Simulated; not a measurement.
# PrCuGa3, a composed functional: a self-consistent calculation at fixed positions

Program: an electronic-structure code (development build), plane waves with its own PAW datasets. The cell is strained, with displaced atoms. It was generated, and needn't be a real material.

## Input

Lengths are in Å, energies in eV and positions fractional. Keys for the starting density, mixing and convergence are left out.

```yaml
crystal:
  lattice:
    - [0.009302, 4.217067, -0.001651]
    - [4.223762, 0.009302, -0.004724]
    - [2.122418, 2.115242, -5.252142]
  atoms:
    - { symbol: Pr, position: [0.216679, 0.160132, 0.670205] }
    - { symbol: Cu, position: [0.520306, 0.54836, 0.960584] }
    - { symbol: Ga, position: [0.895938, 0.437627, 0.197528] }
    - { symbol: Ga, position: [0.409262, 0.933661, 0.170462] }
    - { symbol: Ga, position: [0.741994, 0.780292, 0.464119] }
kpoints:
  mp_grid: { grid: [5, 5, 4], shift: [0.0, 0.5, 0.5] }
magnetization:
  spin_polarized: false
scf:
  occupations: { method: fermi_dirac }
  lower_state_search: "off"
hamiltonian:
  pseudopotentials: { kind: paw }
  xc:
    exchange: { pbe: { weight: 1.0, kappa: 0.731, mu: 0.2033 } }
    correlation: pbe
basis:
  ecutwfc: 420
```

## Result

- Free energy: -24858.9401 eV per cell, -4971.7880 eV per atom (its zero depends on the PAW datasets)
- Energy extrapolated to zero smearing: -24858.7038 eV per cell
- Valence electrons: 71
- k-points at the start of the run: 50
- Spin: not polarised

Electrons near each atom are the smooth valence density's integral over a sphere (radii in Å: Pr 1.40, Cu 1.40, Ga 1.40). The spheres may overlap, only waves up to 11 Å⁻¹ are summed, and the values aren't ionic charges.

| Atom | Electrons |
|---|---|
| Pr 1 | 10.41 |
| Cu 2 | 18.78 |
| Ga 3 | 12.24 |
| Ga 4 | 12.23 |
| Ga 5 | 12.34 |

Long-wave Fourier components of the smooth valence density, as its integral over the cell times exp(-iG·r), in electrons:

| h k l | d, Å | Re | Im |
|---|---|---|---|
| 0 0 1 | 5.249 | 10.2 | -10.6 |
| 0 1 1 | 3.921 | -10.7 | -1.25 |
| 0 1 0 | 3.915 | -9.47 | 8.77 |
| 1 0 1 | 3.914 | -7.86 | -7.68 |
| 1 0 0 | 3.912 | -15.5 | 5.61 |
| 1 1 1 | 2.991 | 10.6 | -0.96 |
| 1 -1 0 | 2.978 | 10.4 | -0.96 |
| 0 1 2 | 2.698 | -17.5 | 4.63 |
| 1 0 2 | 2.694 | -23.6 | 4.47 |
| 1 0 -1 | 2.692 | -20.9 | -2.44 |
| 0 1 -1 | 2.692 | -18.6 | -0.90 |
| 0 0 2 | 2.624 | 6.03 | -5.83 |
| 1 1 2 | 2.601 | 0.15 | 18.5 |
| 1 1 0 | 2.596 | -7.91 | -21.7 |

This state isn't known to be the ground state.
